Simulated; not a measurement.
# Cs2Br6Mn2, PBE +U: a self-consistent calculation at fixed positions

Program: an electronic-structure code (development build), plane waves with its own PAW datasets. The cell is a known structure type with other elements put in, then strained and with its atoms displaced. It was generated, and needn't be a real material.

## Input

Lengths are in Å, energies in eV and positions fractional. Keys for the starting density, mixing and convergence are left out.

```yaml
crystal:
  lattice:
    - [3.563459, 5.913661, 0.014386]
    - [-3.871014, 6.091227, 0.018383]
    - [-0.003505, 0.01659, 6.486928]
  atoms:
    - { symbol: Cs, position: [0.349671, 0.349899, 0.775331] }
    - { symbol: Cs, position: [0.673025, 0.662219, 0.289892] }
    - { symbol: Br, position: [0.163851, 0.165058, 0.219414] }
    - { symbol: Br, position: [0.839571, 0.320957, 0.761734] }
    - { symbol: Br, position: [0.689928, 0.182342, 0.259388] }
    - { symbol: Br, position: [0.840666, 0.855002, 0.756458] }
    - { symbol: Br, position: [0.165401, 0.701102, 0.227573] }
    - { symbol: Br, position: [0.308167, 0.845201, 0.765783] }
    - { symbol: Mn, position: [0.980207, 0.016695, 0.997943], spin: 4.5 }
    - { symbol: Mn, position: [0.987192, 0.995186, 0.518947], spin: -4.5 }
kpoints:
  mp_grid: { grid: [3, 3, 3], shift: [0.5, 0.0, 0.0] }
magnetization:
  spin_polarized: true
scf:
  occupations: { method: fermi_dirac }
  lower_state_search: "off"
hamiltonian:
  pseudopotentials: { kind: paw }
  xc: pbe
  hubbard:
    projectors: all-electron-ortho-atomic
    sites: [{ species: Mn, l: d, u_eff: 3.07 }]
basis:
  ecutwfc: 420
```

## Result

- Free energy: -35847.4138 eV per cell, -3584.7414 eV per atom (its zero depends on the PAW datasets)
- Energy extrapolated to zero smearing: -35847.4138 eV per cell
- Valence electrons: 90
- k-points at the start of the run: 14
- Spin: collinear
- Total spin moment of the cell: about 0.0 μB

Electrons near each atom are the smooth valence density's integral over a sphere (radii in Å: Cs 1.40, Br 1.40, Mn 1.40). The spheres may overlap, only waves up to 11 Å⁻¹ are summed, and the values aren't ionic charges. The spin moments are the program's own, from other spheres that don't overlap.

| Atom | Electrons | Spin moment, μB |
|---|---|---|
| Cs 1 | 6.70 | 0.00 |
| Cs 2 | 6.70 | 0.00 |
| Br 3 | 6.19 | 0.02 |
| Br 4 | 6.22 | 0.01 |
| Br 5 | 6.23 | 0.01 |
| Br 6 | 6.33 | -0.01 |
| Br 7 | 6.19 | 0.01 |
| Br 8 | 6.22 | 0.00 |
| Mn 9 | 14.37 | 4.20 |
| Mn 10 | 14.16 | -4.17 |

Long-wave Fourier components of the smooth valence density, as the integral over the cell of the density times exp(-iG·r), in electrons:

| h k l | d, Å | Re | Im |
|---|---|---|---|
| 0 0 1 | 6.487 | 2.35 | 1.97 |
| 0 1 0 | 6.459 | 27.3 | -1.38 |
| 1 0 0 | 6.179 | 27.5 | 2.94 |
| 1 1 0 | 5.997 | 30.5 | 1.46 |
| 0 1 1 | 4.585 | 1.94 | -1.31 |
| 0 1 -1 | 4.569 | -0.68 | -5.05 |
| 1 0 1 | 4.479 | 2.53 | -1.66 |
| 1 0 -1 | 4.470 | -0.08 | -4.18 |
| 1 1 1 | 4.415 | -2.39 | 1.84 |
| 1 1 -1 | 4.392 | 3.93 | -2.27 |
| 1 -1 0 | 3.714 | 23.3 | 2.15 |
| 1 2 0 | 3.595 | 23.0 | 0.41 |
| 2 1 0 | 3.450 | 22.5 | 2.83 |
| 0 0 2 | 3.243 | -4.69 | 0.10 |

This state isn't known to be the ground state.
